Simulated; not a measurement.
# Tb6Ag4Sb6, a composed functional: a self-consistent calculation at fixed positions

Program: an electronic-structure code (development build), plane waves with its own PAW datasets. The cell is a known structure type with other elements put in, then strained and with its atoms displaced. It was generated, and needn't be a real material.

## Input

Lengths are in Å, energies in eV and positions fractional. Keys for the starting density, mixing and convergence are left out.

```yaml
crystal:
  lattice:
    - [7.242276, -0.090935, 0.043155]
    - [-0.090935, 7.346839, -0.051]
    - [0.043463, -0.051364, 7.371386]
  atoms:
    - { symbol: Tb, position: [0.748705, 0.254916, 0.259128] }
    - { symbol: Tb, position: [0.26233, 0.750783, 0.757987] }
    - { symbol: Ag, position: [0.997309, 0.990782, 0.994872] }
    - { symbol: Ag, position: [0.492332, 0.009891, 0.5041] }
    - { symbol: Ag, position: [0.493095, 0.501247, 0.996481] }
    - { symbol: Ag, position: [0.996931, 0.497406, 0.488583] }
    - { symbol: Sb, position: [0.258263, 0.25311, 0.234966] }
    - { symbol: Sb, position: [0.235886, 0.26372, 0.749892] }
    - { symbol: Sb, position: [0.749296, 0.752851, 0.753236] }
    - { symbol: Sb, position: [0.752763, 0.75469, 0.25587] }
    - { symbol: Tb, position: [0.987306, 0.991055, 0.503633] }
    - { symbol: Tb, position: [0.497765, 0.992855, 0.006198] }
    - { symbol: Tb, position: [0.503362, 0.501013, 0.512355] }
    - { symbol: Tb, position: [0.997665, 0.506952, 0.002922] }
    - { symbol: Sb, position: [0.251353, 0.75144, 0.25281] }
    - { symbol: Sb, position: [0.742408, 0.247018, 0.755711] }
kpoints:
  mp_grid: { grid: [3, 3, 3], shift: [0.0, 0.5, 0.5] }
magnetization:
  spin_polarized: false
scf:
  occupations: { method: fermi_dirac }
  lower_state_search: "off"
hamiltonian:
  pseudopotentials: { kind: paw }
  xc:
    exchange: { pbe: { weight: 1.0, kappa: 0.458, mu: 0.1487 } }
    correlation: pbesol
basis:
  ecutwfc: 420
```

## Result

- Free energy: -127849.8002 eV per cell, -7990.6125 eV per atom (its zero depends on the PAW datasets)
- Energy extrapolated to zero smearing: -127847.5214 eV per cell
- Valence electrons: 280
- k-points at the start of the run: 14
- Spin: not polarised

Electrons near each atom are the smooth valence density's integral over a sphere (radii in Å: Tb 1.40, Ag 1.40, Sb 1.40). The spheres may overlap, only waves up to 11 Å⁻¹ are summed, and the values aren't ionic charges.

| Atom | Electrons |
|---|---|
| Tb 1 | 16.98 |
| Tb 2 | 17.00 |
| Ag 3 | 18.00 |
| Ag 4 | 18.00 |
| Ag 5 | 18.01 |
| Ag 6 | 18.00 |
| Sb 7 | 13.10 |
| Sb 8 | 13.11 |
| Sb 9 | 13.15 |
| Sb 10 | 13.14 |
| Tb 11 | 16.98 |
| Tb 12 | 17.01 |
| Tb 13 | 17.00 |
| Tb 14 | 17.00 |
| Sb 15 | 13.12 |
| Sb 16 | 13.12 |

Long-wave Fourier components of the smooth valence density, as its integral over the cell times exp(-iG·r), in electrons:

| h k l | d, Å | Re | Im |
|---|---|---|---|
| 0 0 1 | 7.370 | 1.25 | 0.96 |
| 0 1 0 | 7.345 | -0.95 | 2.44 |
| 1 0 0 | 7.240 | -1.59 | 0.88 |
| 0 1 -1 | 5.239 | 6.64 | 2.18 |
| 1 -1 0 | 5.221 | -6.79 | 0.35 |
| 1 0 1 | 5.195 | 6.56 | -6.02 |
| 0 1 1 | 5.167 | -6.70 | 2.74 |
| 1 0 -1 | 5.135 | -6.72 | -1.84 |
| 1 1 0 | 5.093 | 6.45 | 3.21 |
| 1 -1 1 | 4.297 | 0.51 | 5.18 |
| 1 -1 -1 | 4.225 | 7.99 | -2.33 |
| 1 1 -1 | 4.193 | 2.03 | -3.60 |
| 1 1 1 | 4.188 | 4.01 | 3.70 |
| 0 0 2 | 3.685 | 22.0 | 1.87 |

This state isn't known to be the ground state.
